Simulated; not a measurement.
# LiAg2In, a composed functional: a self-consistent calculation at fixed positions

Program: an electronic-structure code (development build), plane waves with its own PAW datasets. The cell is a known structure type with other elements put in, at an estimated volume, with no exact symmetry. It was generated, and needn't be a real material.

## Input

Lengths are in Å, energies in eV and positions fractional. Keys for the starting density, mixing and convergence are left out.

```yaml
crystal:
  lattice:
    - [-0.02626559, 3.2929063, 3.33097038]
    - [3.15095048, 0.09657734, 3.20812744]
    - [3.18373584, 3.20284873, 0.06379198]
  atoms:
    - { symbol: Li, position: [0.066866, 0.992493, 0.990422] }
    - { symbol: Ag, position: [0.339906, 0.186358, 0.24823] }
    - { symbol: Ag, position: [0.790772, 0.798707, 0.658273] }
    - { symbol: In, position: [0.467006, 0.573954, 0.542457] }
kpoints:
  mp_grid: { grid: [5, 5, 5], shift: [0.0, 0.5, 0.5] }
magnetization:
  spin_polarized: false
scf:
  occupations: { method: methfessel_paxton, width: 0.1104 }
  lower_state_search: "off"
hamiltonian:
  pseudopotentials: { kind: paw }
  xc:
    exchange: { pbe: { weight: 1.0, kappa: 1.127, mu: 0.1324 } }
    correlation: pbe
basis:
  ecutwfc: 420
```

## Result

- Free energy: -20773.0850 eV per cell, -5193.2713 eV per atom (its zero depends on the PAW datasets)
- Energy extrapolated to zero smearing: -20773.0851 eV per cell
- Valence electrons: 54
- k-points at the start of the run: 63
- Spin: not polarised

Electrons near each atom are the smooth valence density's integral over a sphere (radii in Å: Li 1.40, Ag 1.40, In 1.40). The spheres may overlap, only waves up to 11 Å⁻¹ are summed, and the values aren't ionic charges.

| Atom | Electrons |
|---|---|
| Li 1 | 2.96 |
| Ag 2 | 18.39 |
| Ag 3 | 18.23 |
| In 4 | 11.93 |

Long-wave Fourier components of the smooth valence density, as the integral over the cell of the density times exp(-iG·r), in electrons:

| h k l | d, Å | Re | Im |
|---|---|---|---|
| 1 0 0 | 3.792 | -11.0 | -0.93 |
| 1 1 1 | 3.751 | -3.31 | 3.65 |
| 0 0 1 | 3.654 | -14.0 | 0.13 |
| 0 1 0 | 3.605 | 4.11 | 4.48 |
| 1 1 0 | 3.233 | -14.7 | 6.48 |
| 1 0 1 | 3.196 | -13.9 | 1.63 |
| 0 1 1 | 3.180 | -16.9 | -13.9 |
| 2 1 1 | 2.342 | 24.0 | -11.9 |
| 1 0 -1 | 2.288 | 21.3 | -10.7 |
| 1 1 2 | 2.257 | 23.0 | -0.33 |
| 1 -1 0 | 2.251 | 20.8 | -4.72 |
| 1 2 1 | 2.247 | 23.0 | -5.40 |
| 0 1 -1 | 2.210 | 21.5 | -4.78 |
| 2 1 0 | 1.986 | -4.16 | -0.29 |

This state isn't known to be the ground state.
